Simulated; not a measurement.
# Pb2I2Br2O2, r2SCAN: a self-consistent calculation at fixed positions

Program: an electronic-structure code (development build), plane waves with its own PAW datasets. The cell is a known structure type with other elements put in, then strained and with its atoms displaced. It was generated, and needn't be a real material.

## Input

Lengths are in Å, energies in eV and positions fractional. Keys for the starting density, mixing and convergence are left out.

```yaml
crystal:
  lattice:
    - [4.41028, -0.079096, -0.007734]
    - [-0.079096, 4.461351, 0.035474]
    - [-0.021506, 0.098644, 12.162955]
  atoms:
    - { symbol: Pb, position: [0.230702, 0.238409, 0.882697] }
    - { symbol: Pb, position: [0.751327, 0.754215, 0.103577] }
    - { symbol: I, position: [0.2597, 0.264667, 0.350252] }
    - { symbol: I, position: [0.730009, 0.768689, 0.655791] }
    - { symbol: Br, position: [0.271769, 0.230806, 0.600626] }
    - { symbol: Br, position: [0.765898, 0.727479, 0.407236] }
    - { symbol: O, position: [0.747375, 0.229968, 0.997653] }
    - { symbol: O, position: [0.277159, 0.726582, 0.992631] }
kpoints:
  mp_grid: { grid: [4, 4, 2], shift: [0.5, 0.5, 0.5] }
magnetization:
  spin_polarized: false
scf:
  occupations: { method: fermi_dirac }
  lower_state_search: "off"
hamiltonian:
  pseudopotentials: { kind: paw }
  xc: r2scan
total_charge: 2
basis:
  ecutwfc: 500
```

## Result

- Free energy: -45625.8917 eV per cell, -5703.2365 eV per atom (its zero depends on the PAW datasets)
- Energy extrapolated to zero smearing: -45625.6942 eV per cell
- Valence electrons: 86
- k-points at the start of the run: 16
- Spin: not polarised

Electrons near each atom are the smooth valence density's integral over a sphere (radii in Å: Pb 1.40, I 1.40, Br 1.40, O 0.95). The spheres may overlap, only waves up to 11 Å⁻¹ are summed, and the values aren't ionic charges.

| Atom | Electrons |
|---|---|
| Pb 1 | 11.59 |
| Pb 2 | 11.61 |
| I 3 | 14.72 |
| I 4 | 14.74 |
| Br 5 | 5.77 |
| Br 6 | 5.75 |
| O 7 | 5.38 |
| O 8 | 5.38 |

Long-wave Fourier components of the smooth valence density, as its integral over the cell times exp(-iG·r), in electrons:

| h k l | d, Å | Re | Im |
|---|---|---|---|
| 0 0 1 | 12.162 | 2.73 | 1.86 |
| 0 0 2 | 6.081 | 9.49 | 1.24 |
| 0 1 0 | 4.459 | 1.09 | -0.03 |
| 1 0 0 | 4.408 | -2.26 | 0.10 |
| 0 1 1 | 4.208 | -2.79 | 3.93 |
| 0 1 -1 | 4.165 | 3.90 | -2.27 |
| 1 0 -1 | 4.148 | 4.44 | 1.54 |
| 1 0 1 | 4.140 | -1.69 | 0.36 |
| 0 0 3 | 4.054 | 27.0 | -1.76 |
| 0 1 2 | 3.623 | 31.2 | -1.77 |
| 1 0 -2 | 3.574 | -31.8 | -1.19 |
| 0 1 -2 | 3.569 | -31.4 | 3.66 |
| 1 0 2 | 3.564 | 31.7 | 3.41 |
| 1 -1 0 | 3.192 | 33.4 | 3.81 |

This state isn't known to be the ground state.
